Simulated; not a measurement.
# Ca8Al15Mg, PBE: a self-consistent calculation at fixed positions

Program: an electronic-structure code (development build), plane waves with its own PAW datasets. The cell is a crystal's, with a point defect. It was generated, and needn't be a real material.

## Input

Lengths are in Å, energies in eV and positions fractional. Keys for the starting density, mixing and convergence are left out.

```yaml
crystal:
  lattice:
    - [-4.016541, 3.931268, 7.931759]
    - [3.905956, -3.929071, 7.875368]
    - [4.00464, 3.97356, -0.027097]
  atoms:
    - { symbol: Ca, position: [0.062762, 0.068512, 0.266279] }
    - { symbol: Ca, position: [0.073075, 0.564483, 0.753024] }
    - { symbol: Ca, position: [0.558079, 0.067924, 0.75593] }
    - { symbol: Ca, position: [0.572098, 0.561908, 0.248973] }
    - { symbol: Ca, position: [0.431432, 0.435057, 0.744077] }
    - { symbol: Ca, position: [0.439448, 0.924394, 0.245699] }
    - { symbol: Ca, position: [0.935369, 0.457548, 0.269272] }
    - { symbol: Ca, position: [0.937056, 0.947378, 0.747485] }
    - { symbol: Al, position: [0.24052, 0.267538, 0.993644] }
    - { symbol: Al, position: [0.2413, 0.753591, 0.516037] }
    - { symbol: Al, position: [0.745438, 0.24438, 0.4992] }
    - { symbol: Al, position: [0.744723, 0.762744, 0.005858] }
    - { symbol: Al, position: [0.015481, 0.257017, 0.747684] }
    - { symbol: Al, position: [0.998593, 0.758506, 0.244395] }
    - { symbol: Al, position: [0.488377, 0.25452, 0.25584] }
    - { symbol: Al, position: [0.489525, 0.748125, 0.746666] }
    - { symbol: Mg, position: [0.249751, 0.251646, 0.50048] }
    - { symbol: Al, position: [0.26374, 0.744906, 0.985698] }
    - { symbol: Al, position: [0.750135, 0.25238, 0.991199] }
    - { symbol: Al, position: [0.76468, 0.752572, 0.49547] }
    - { symbol: Al, position: [0.257578, 0.998421, 0.768209] }
    - { symbol: Al, position: [0.24026, 0.509588, 0.253751] }
    - { symbol: Al, position: [0.754104, 0.998698, 0.251319] }
    - { symbol: Al, position: [0.740443, 0.497617, 0.747876] }
kpoints:
  mp_grid: { grid: [2, 2, 3], shift: [0.0, 0.5, 0.0] }
magnetization:
  spin_polarized: false
scf:
  occupations: { method: fermi_dirac }
  lower_state_search: "off"
hamiltonian:
  pseudopotentials: { kind: paw }
  xc: pbe
basis:
  ecutwfc: 420
```

## Result

- Free energy: -24527.4003 eV per cell, -1021.9750 eV per atom (its zero depends on the PAW datasets)
- Energy extrapolated to zero smearing: -24527.1848 eV per cell
- Valence electrons: 135
- k-points at the start of the run: 6
- Spin: not polarised

Electrons near each atom are the smooth valence density's integral over a sphere (radii in Å: Ca 1.40, Al 1.40, Mg 1.40). The spheres may overlap, only waves up to 11 Å⁻¹ are summed, and the values aren't ionic charges.

| Atom | Electrons |
|---|---|
| Ca 1 | 8.52 |
| Ca 2 | 8.57 |
| Ca 3 | 8.53 |
| Ca 4 | 8.53 |
| Ca 5 | 8.56 |
| Ca 6 | 8.53 |
| Ca 7 | 8.55 |
| Ca 8 | 8.54 |
| Al 9 | 2.14 |
| Al 10 | 2.13 |
| Al 11 | 2.07 |
| Al 12 | 2.07 |
| Al 13 | 2.10 |
| Al 14 | 2.13 |
| Al 15 | 2.07 |
| Al 16 | 2.13 |
| Mg 17 | 9.20 |
| Al 18 | 2.15 |
| Al 19 | 2.04 |
| Al 20 | 2.08 |
| Al 21 | 2.11 |
| Al 22 | 2.12 |
| Al 23 | 2.12 |
| Al 24 | 2.05 |

Long-wave Fourier components of the smooth valence density, as the integral over the cell of the density times exp(-iG·r), in electrons:

| h k l | d, Å | Re | Im |
|---|---|---|---|
| 1 0 0 | 9.160 | 0.03 | -7.92 |
| 0 1 0 | 9.073 | -0.86 | -6.20 |
| 1 1 0 | 7.903 | -7.21 | 0.90 |
| 0 0 1 | 5.641 | -8.36 | 0.58 |
| 1 -1 0 | 5.580 | 7.08 | 0.64 |
| 1 0 -1 | 4.829 | -4.15 | 7.18 |
| 0 1 1 | 4.792 | 2.69 | 8.35 |
| 0 1 -1 | 4.789 | -1.33 | 6.97 |
| 2 1 0 | 4.783 | 0.78 | 8.13 |
| 1 0 1 | 4.778 | 0.12 | 6.12 |
| 1 2 0 | 4.746 | 3.37 | 5.48 |
| 1 1 -1 | 4.612 | 36.8 | -1.07 |
| 2 0 0 | 4.580 | 21.5 | -0.55 |
| 1 1 1 | 4.571 | -24.1 | 1.95 |

This state isn't known to be the ground state.
